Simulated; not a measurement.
# Mg4Ni4Ge4, PBE: a self-consistent calculation at fixed positions

Program: an electronic-structure code (development build), plane waves with its own PAW datasets. The cell is strained, with displaced atoms. It was generated, and needn't be a real material.

## Input

Lengths are in Å, energies in eV and positions fractional. Keys for the starting density, mixing and convergence are left out.

```yaml
crystal:
  lattice:
    - [6.495502, -0.054893, 0.133475]
    - [-0.034522, 4.040192, -0.037558]
    - [0.143133, -0.064042, 6.599898]
  atoms:
    - { symbol: Mg, position: [0.011107, 0.24111, 0.664223] }
    - { symbol: Mg, position: [0.499138, 0.780824, 0.16714] }
    - { symbol: Mg, position: [0.517261, 0.250587, 0.802107] }
    - { symbol: Mg, position: [0.994547, 0.74039, 0.312382] }
    - { symbol: Ni, position: [0.367238, 0.2383, 0.471937] }
    - { symbol: Ni, position: [0.16232, 0.705627, 0.959509] }
    - { symbol: Ni, position: [0.848789, 0.264617, 0.061416] }
    - { symbol: Ni, position: [0.657934, 0.730055, 0.576102] }
    - { symbol: Ge, position: [0.236478, 0.281658, 0.097247] }
    - { symbol: Ge, position: [0.301846, 0.774783, 0.62057] }
    - { symbol: Ge, position: [0.725844, 0.23247, 0.388342] }
    - { symbol: Ge, position: [0.778797, 0.758475, 0.910147] }
kpoints:
  mp_grid: { grid: [3, 5, 3], shift: [0.5, 0.0, 0.0] }
magnetization:
  spin_polarized: false
scf:
  occupations: { method: fermi_dirac }
  lower_state_search: "off"
hamiltonian:
  pseudopotentials: { kind: paw }
  xc: pbe
basis:
  ecutwfc: 420
```

## Result

- Free energy: -48236.4744 eV per cell, -4019.7062 eV per atom (its zero depends on the PAW datasets)
- Energy extrapolated to zero smearing: -48236.3887 eV per cell
- Valence electrons: 168
- k-points at the start of the run: 23
- Spin: not polarised

Electrons near each atom are the smooth valence density's integral over a sphere (radii in Å: Mg 1.40, Ni 1.38, Ge 1.40). The spheres may overlap, only waves up to 11 Å⁻¹ are summed, and the values aren't ionic charges.

| Atom | Electrons |
|---|---|
| Mg 1 | 9.09 |
| Mg 2 | 9.19 |
| Mg 3 | 9.30 |
| Mg 4 | 9.13 |
| Ni 5 | 18.02 |
| Ni 6 | 18.16 |
| Ni 7 | 17.98 |
| Ni 8 | 17.93 |
| Ge 9 | 13.51 |
| Ge 10 | 13.44 |
| Ge 11 | 13.36 |
| Ge 12 | 13.35 |

Long-wave Fourier components of the smooth valence density, as its integral over the cell times exp(-iG·r), in electrons:

| h k l | d, Å | Re | Im |
|---|---|---|---|
| 0 0 1 | 6.595 | 1.91 | 2.88 |
| 1 0 0 | 6.490 | -4.53 | 1.95 |
| 1 0 1 | 4.726 | 29.5 | -7.14 |
| 1 0 -1 | 4.532 | 24.9 | 4.08 |
| 0 1 0 | 4.039 | -3.61 | -0.65 |
| 0 1 -1 | 3.473 | 9.22 | 4.95 |
| 1 -1 0 | 3.455 | -5.33 | 2.01 |
| 0 1 1 | 3.417 | -23.5 | 4.52 |
| 1 1 0 | 3.404 | -4.30 | 2.30 |
| 0 0 2 | 3.297 | 36.0 | -13.5 |
| 2 0 0 | 3.245 | -26.2 | 4.88 |
| 1 -1 1 | 3.110 | -15.3 | 14.3 |
| 1 1 1 | 3.033 | 12.7 | 3.29 |
| 1 1 -1 | 3.017 | 5.35 | 6.71 |

This state isn't known to be the ground state.
